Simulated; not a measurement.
# Bi4S8Br6Sb2Cd2, r2SCAN: a self-consistent calculation at fixed positions

Program: an electronic-structure code (development build), plane waves with its own PAW datasets. The cell is a stack of two films. It was generated, and needn't be a real material.

## Input

Lengths are in Å, energies in eV and positions fractional. Keys for the starting density, mixing and convergence are left out.

```yaml
crystal:
  lattice:
    - [7.28851, -0.00491, 0.000316]
    - [0.081867, 9.576626, -0.012442]
    - [0.000383, -0.011534, 8.825713]
  atoms:
    - { symbol: Bi, position: [0.075104, 0.899913, 0.357677] }
    - { symbol: Bi, position: [0.787157, 0.597081, 0.129487] }
    - { symbol: Bi, position: [0.56081, 0.086564, 0.382876] }
    - { symbol: Bi, position: [0.230352, 0.370072, 0.099145] }
    - { symbol: S, position: [0.698892, 0.788538, 0.354984] }
    - { symbol: S, position: [0.173, 0.706019, 0.109764] }
    - { symbol: S, position: [0.247114, 0.177256, 0.375196] }
    - { symbol: S, position: [0.624402, 0.247911, 0.125285] }
    - { symbol: Br, position: [0.427406, 0.541596, 0.381276] }
    - { symbol: Br, position: [0.47002, 0.894091, 0.116236] }
    - { symbol: Br, position: [0.903168, 0.416582, 0.372606] }
    - { symbol: Br, position: [0.959629, 0.048473, 0.13956] }
    - { symbol: Sb, position: [0.087665, 0.563862, 0.878006] }
    - { symbol: Sb, position: [0.025797, 0.936168, 0.696203] }
    - { symbol: Cd, position: [0.550363, 0.236643, 0.849817] }
    - { symbol: Cd, position: [0.592165, 0.757739, 0.839927] }
    - { symbol: Br, position: [0.382797, 0.15528, 0.566777] }
    - { symbol: Br, position: [0.892502, 0.317776, 0.657045] }
    - { symbol: S, position: [0.389166, 0.786019, 0.588891] }
    - { symbol: S, position: [0.906256, 0.682844, 0.656274] }
    - { symbol: S, position: [0.421367, 0.499251, 0.748898] }
    - { symbol: S, position: [0.712844, 0.975233, 0.834543] }
kpoints:
  mp_grid: { grid: [3, 2, 2], shift: [0.0, 0.5, 0.5] }
magnetization:
  spin_polarized: false
scf:
  occupations: { method: fermi_dirac, width: 0.0713 }
  lower_state_search: "off"
hamiltonian:
  pseudopotentials: { kind: paw }
  xc: r2scan
basis:
  ecutwfc: 500
```

## Result

- Free energy: -103176.2940 eV per cell, -4689.8315 eV per atom (its zero depends on the PAW datasets)
- Energy extrapolated to zero smearing: -103176.2415 eV per cell
- Valence electrons: 220
- k-points at the start of the run: 6
- Spin: not polarised

Electrons near each atom are the smooth valence density's integral over a sphere (radii in Å: Bi 1.40, S 1.32, Br 1.40, Sb 1.40, Cd 1.40). The spheres may overlap, only waves up to 11 Å⁻¹ are summed, and the values aren't ionic charges.

| Atom | Electrons |
|---|---|
| Bi 1 | 12.70 |
| Bi 2 | 12.61 |
| Bi 3 | 13.01 |
| Bi 4 | 12.58 |
| S 5 | 5.09 |
| S 6 | 5.15 |
| S 7 | 5.70 |
| S 8 | 5.20 |
| Br 9 | 5.95 |
| Br 10 | 6.08 |
| Br 11 | 6.00 |
| Br 12 | 6.13 |
| Sb 13 | 12.98 |
| Sb 14 | 12.91 |
| Cd 15 | 18.58 |
| Cd 16 | 18.73 |
| Br 17 | 6.87 |
| Br 18 | 6.04 |
| S 19 | 5.08 |
| S 20 | 5.14 |
| S 21 | 5.05 |
| S 22 | 5.36 |

Long-wave Fourier components of the smooth valence density, as the integral over the cell of the density times exp(-iG·r), in electrons:

| h k l | d, Å | Re | Im |
|---|---|---|---|
| 0 1 0 | 9.577 | 6.21 | 10.8 |
| 0 0 1 | 8.826 | 14.7 | 8.24 |
| 1 0 0 | 7.288 | -12.8 | 7.35 |
| 0 1 -1 | 6.498 | -18.8 | 3.95 |
| 0 1 1 | 6.482 | -35.3 | 0.53 |
| 1 1 0 | 5.822 | -15.9 | 23.6 |
| 1 -1 0 | 5.778 | 1.23 | -13.2 |
| 1 0 1 | 5.620 | -16.4 | -3.55 |
| 1 0 -1 | 5.620 | 0.85 | 17.7 |
| 1 1 -1 | 4.863 | -5.37 | 6.15 |
| 1 1 1 | 4.856 | -24.8 | 18.5 |
| 1 -1 1 | 4.838 | -10.6 | 11.4 |
| 1 -1 -1 | 4.830 | 3.34 | 14.8 |
| 0 2 0 | 4.788 | -10.6 | 0.01 |

This state isn't known to be the ground state.
